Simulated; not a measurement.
# O6BiRuAg2, PBE: a self-consistent calculation at fixed positions

Program: an electronic-structure code (development build), plane waves with its own PAW datasets. The cell is a crystal's, with a point defect. It was generated, and needn't be a real material.

## Input

Lengths are in Å, energies in eV and positions fractional. Keys for the starting density, mixing and convergence are left out.

```yaml
crystal:
  lattice:
    - [5.553717, -0.048107, 0.139266]
    - [-2.81852, 4.587675, 0.111057]
    - [0.160416, -2.843692, 5.183542]
  atoms:
    - { symbol: O, position: [0.485746, 0.463247, 0.78137] }
    - { symbol: O, position: [0.30472, 0.826925, 0.792113] }
    - { symbol: O, position: [0.955275, 0.254964, 0.765618] }
    - { symbol: O, position: [0.474663, 0.504482, 0.225783] }
    - { symbol: O, position: [0.69892, 0.12932, 0.192272] }
    - { symbol: O, position: [0.072803, 0.749807, 0.212867] }
    - { symbol: Bi, position: [0.346049, 0.683325, 0.997513] }
    - { symbol: Ru, position: [0.674675, 0.32858, 0.018048] }
    - { symbol: Ag, position: [0.142772, 0.284482, 0.368891] }
    - { symbol: Ag, position: [0.846067, 0.747763, 0.610765] }
kpoints:
  mp_grid: { grid: [4, 5, 4], shift: [0.5, 0.0, 0.0] }
magnetization:
  spin_polarized: false
scf:
  occupations: { method: fermi_dirac }
  lower_state_search: "off"
hamiltonian:
  pseudopotentials: { kind: paw }
  xc: pbe
basis:
  ecutwfc: 420
```

## Result

- Free energy: -36846.9524 eV per cell, -3684.6952 eV per atom (its zero depends on the PAW datasets)
- Energy extrapolated to zero smearing: -36846.8461 eV per cell
- Valence electrons: 105
- k-points at the start of the run: 40
- Spin: not polarised

Electrons near each atom are the smooth valence density's integral over a sphere (radii in Å: O 0.95, Bi 1.40, Ru 1.40, Ag 1.40). The spheres may overlap, only waves up to 11 Å⁻¹ are summed, and the values aren't ionic charges.

| Atom | Electrons |
|---|---|
| O 1 | 5.77 |
| O 2 | 5.83 |
| O 3 | 5.60 |
| O 4 | 5.69 |
| O 5 | 5.79 |
| O 6 | 5.64 |
| Bi 7 | 14.31 |
| Ru 8 | 15.56 |
| Ag 9 | 18.04 |
| Ag 10 | 17.87 |

Long-wave Fourier components of the smooth valence density, as its integral over the cell times exp(-iG·r), in electrons:

| h k l | d, Å | Re | Im |
|---|---|---|---|
| 0 0 1 | 5.287 | 8.04 | -2.39 |
| 1 0 0 | 4.607 | 2.73 | 0.59 |
| 1 -1 0 | 4.574 | 6.31 | 4.06 |
| 0 1 -1 | 4.289 | 11.1 | -4.16 |
| 1 -1 1 | 4.101 | -21.7 | -0.56 |
| 0 1 0 | 4.088 | -17.4 | -0.91 |
| 1 0 -1 | 3.900 | -14.8 | 1.12 |
| 1 0 1 | 3.162 | -30.0 | -0.17 |
| 1 -1 -1 | 3.047 | -31.3 | -3.57 |
| 0 1 -2 | 2.881 | -24.0 | 5.22 |
| 2 -1 0 | 2.774 | 25.4 | 2.13 |
| 0 1 1 | 2.703 | -18.9 | -0.70 |
| 1 -2 1 | 2.686 | 28.9 | 7.90 |
| 1 -1 2 | 2.647 | -23.2 | -4.02 |

This state isn't known to be the ground state.
